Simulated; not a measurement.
# GdS2Na, PBE: a self-consistent calculation at fixed positions

Program: an electronic-structure code (development build), plane waves with its own PAW datasets. The cell is strained, with displaced atoms. It was generated, and needn't be a real material.

## Input

Lengths are in Å, energies in eV and positions fractional. Keys for the starting density, mixing and convergence are left out.

```yaml
crystal:
  lattice:
    - [3.952677, 0.003724, -0.006251]
    - [-1.973113, 3.40266, 0.008576]
    - [-0.012497, -2.25926, 6.561135]
  atoms:
    - { symbol: Gd, position: [0.994083, 0.003722, 0.995662] }
    - { symbol: S, position: [0.284978, 0.520388, 0.77877] }
    - { symbol: S, position: [0.756154, 0.499436, 0.226407] }
    - { symbol: Na, position: [0.502547, 0.011367, 0.512878] }
kpoints:
  mp_grid: { grid: [5, 6, 3], shift: [0.5, 0.0, 0.0] }
magnetization:
  spin_polarized: true
scf:
  occupations: { method: fermi_dirac }
hamiltonian:
  pseudopotentials: { kind: paw }
  xc: pbe
basis:
  ecutwfc: 420
```

## Result

- Free energy: -12630.0082 eV per cell, -3157.5020 eV per atom (its zero depends on the PAW datasets)
- Energy extrapolated to zero smearing: -12630.0082 eV per cell
- Valence electrons: 39
- k-points at the start of the run: 46
- Spin: collinear
- Total spin moment of the cell: about 7.0 μB

Electrons near each atom are the smooth valence density's integral over a sphere (radii in Å: Gd 1.40, S 1.32, Na 1.40). The spheres may overlap, only waves up to 11 Å⁻¹ are summed, and the values aren't ionic charges. The spin moments are the program's own, from other spheres that don't overlap.

| Atom | Electrons | Spin moment, μB |
|---|---|---|
| Gd 1 | 15.79 | 6.86 |
| S 2 | 5.48 | 0.00 |
| S 3 | 5.42 | 0.00 |
| Na 4 | 8.27 | 0.00 |

Long-wave Fourier components of the smooth valence density, as its integral over the cell times exp(-iG·r), in electrons:

| h k l | d, Å | Re | Im |
|---|---|---|---|
| 0 0 1 | 6.565 | 9.08 | 1.03 |
| 1 0 0 | 3.370 | 3.83 | 0.61 |
| 1 -1 0 | 3.368 | 4.58 | 0.31 |
| 0 1 -1 | 3.353 | 3.74 | -0.60 |
| 0 0 2 | 3.282 | 12.1 | -0.30 |
| 1 0 -1 | 3.233 | 11.8 | 1.26 |
| 1 -1 1 | 3.223 | 11.9 | 1.30 |
| 0 1 0 | 3.221 | 11.8 | -0.37 |
| 1 -1 -1 | 2.812 | 21.0 | 0.95 |
| 1 0 1 | 2.808 | 20.8 | -0.67 |
| 0 1 -2 | 2.796 | 20.7 | -0.32 |
| 1 0 -2 | 2.584 | 1.92 | -0.95 |
| 0 1 1 | 2.580 | 1.95 | 1.05 |
| 1 -1 2 | 2.575 | 1.38 | 1.84 |

This state isn't known to be the ground state.
